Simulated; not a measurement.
# La4Sn2Ga10, PBE: a self-consistent calculation at fixed positions

Program: an electronic-structure code (development build), plane waves with its own PAW datasets. The cell is a known structure type with other elements put in, then strained and with its atoms displaced. It was generated, and needn't be a real material.

## Input

Lengths are in Å, energies in eV and positions fractional. Keys for the starting density, mixing and convergence are left out.

```yaml
crystal:
  lattice:
    - [7.725962, 0.129836, 0.067198]
    - [0.18921, 11.331739, 0.044177]
    - [0.033138, 0.014949, 3.833112]
  atoms:
    - { symbol: La, position: [0.468269, 0.171569, 0.493657] }
    - { symbol: La, position: [0.538444, 0.823274, 0.49961] }
    - { symbol: La, position: [0.961933, 0.326531, 0.503838] }
    - { symbol: La, position: [0.032937, 0.674299, 0.495219] }
    - { symbol: Sn, position: [0.001167, 0.002794, 0.996758] }
    - { symbol: Sn, position: [0.500381, 0.500237, 0.010419] }
    - { symbol: Ga, position: [0.81945, 0.093089, 0.494474] }
    - { symbol: Ga, position: [0.171344, 0.907361, 0.503524] }
    - { symbol: Ga, position: [0.32736, 0.407044, 0.490843] }
    - { symbol: Ga, position: [0.673822, 0.590912, 0.484995] }
    - { symbol: Ga, position: [0.176017, 0.195424, 0.000314] }
    - { symbol: Ga, position: [0.832009, 0.804655, 0.996783] }
    - { symbol: Ga, position: [0.66762, 0.307207, 0.992589] }
    - { symbol: Ga, position: [0.330713, 0.69462, 0.991532] }
    - { symbol: Ga, position: [0.507192, 0.996069, 0.002423] }
    - { symbol: Ga, position: [0.998089, 0.500389, 4.4e-05] }
kpoints:
  mp_grid: { grid: [3, 2, 5], shift: [0.0, 0.0, 0.5] }
magnetization:
  spin_polarized: false
scf:
  occupations: { method: fermi_dirac }
  lower_state_search: "off"
hamiltonian:
  pseudopotentials: { kind: paw }
  xc: pbe
basis:
  ecutwfc: 420
```

## Result

- Free energy: -74874.3214 eV per cell, -4679.6451 eV per atom (its zero depends on the PAW datasets)
- Energy extrapolated to zero smearing: -74874.1097 eV per cell
- Valence electrons: 202
- k-points at the start of the run: 16
- Spin: not polarised

Electrons near each atom are the smooth valence density's integral over a sphere (radii in Å: La 1.40, Sn 1.40, Ga 1.40). The spheres may overlap, only waves up to 11 Å⁻¹ are summed, and the values aren't ionic charges.

| Atom | Electrons |
|---|---|
| La 1 | 8.49 |
| La 2 | 8.50 |
| La 3 | 8.48 |
| La 4 | 8.49 |
| Sn 5 | 12.62 |
| Sn 6 | 12.66 |
| Ga 7 | 12.14 |
| Ga 8 | 12.11 |
| Ga 9 | 12.07 |
| Ga 10 | 12.11 |
| Ga 11 | 12.11 |
| Ga 12 | 12.12 |
| Ga 13 | 12.13 |
| Ga 14 | 12.10 |
| Ga 15 | 12.20 |
| Ga 16 | 12.15 |

Long-wave Fourier components of the smooth valence density, as its integral over the cell times exp(-iG·r), in electrons:

| h k l | d, Å | Re | Im |
|---|---|---|---|
| 0 1 0 | 11.327 | -0.36 | 0.19 |
| 1 0 0 | 7.722 | -0.85 | 1.32 |
| 1 1 0 | 6.482 | 10.8 | 0.74 |
| 1 -1 0 | 6.283 | 11.1 | -0.33 |
| 0 2 0 | 5.663 | 10.8 | 0.11 |
| 1 2 0 | 4.641 | 6.10 | 0.81 |
| 1 -2 0 | 4.496 | -6.13 | 1.00 |
| 2 0 0 | 3.861 | 15.1 | -1.15 |
| 0 0 1 | 3.833 | 17.1 | -1.35 |
| 0 3 0 | 3.776 | -0.04 | -0.49 |
| 2 1 0 | 3.692 | -6.25 | -0.52 |
| 0 1 1 | 3.639 | -0.45 | 1.64 |
| 0 1 -1 | 3.622 | 0.16 | -1.25 |
| 2 -1 0 | 3.618 | 5.11 | -3.10 |

This state isn't known to be the ground state.
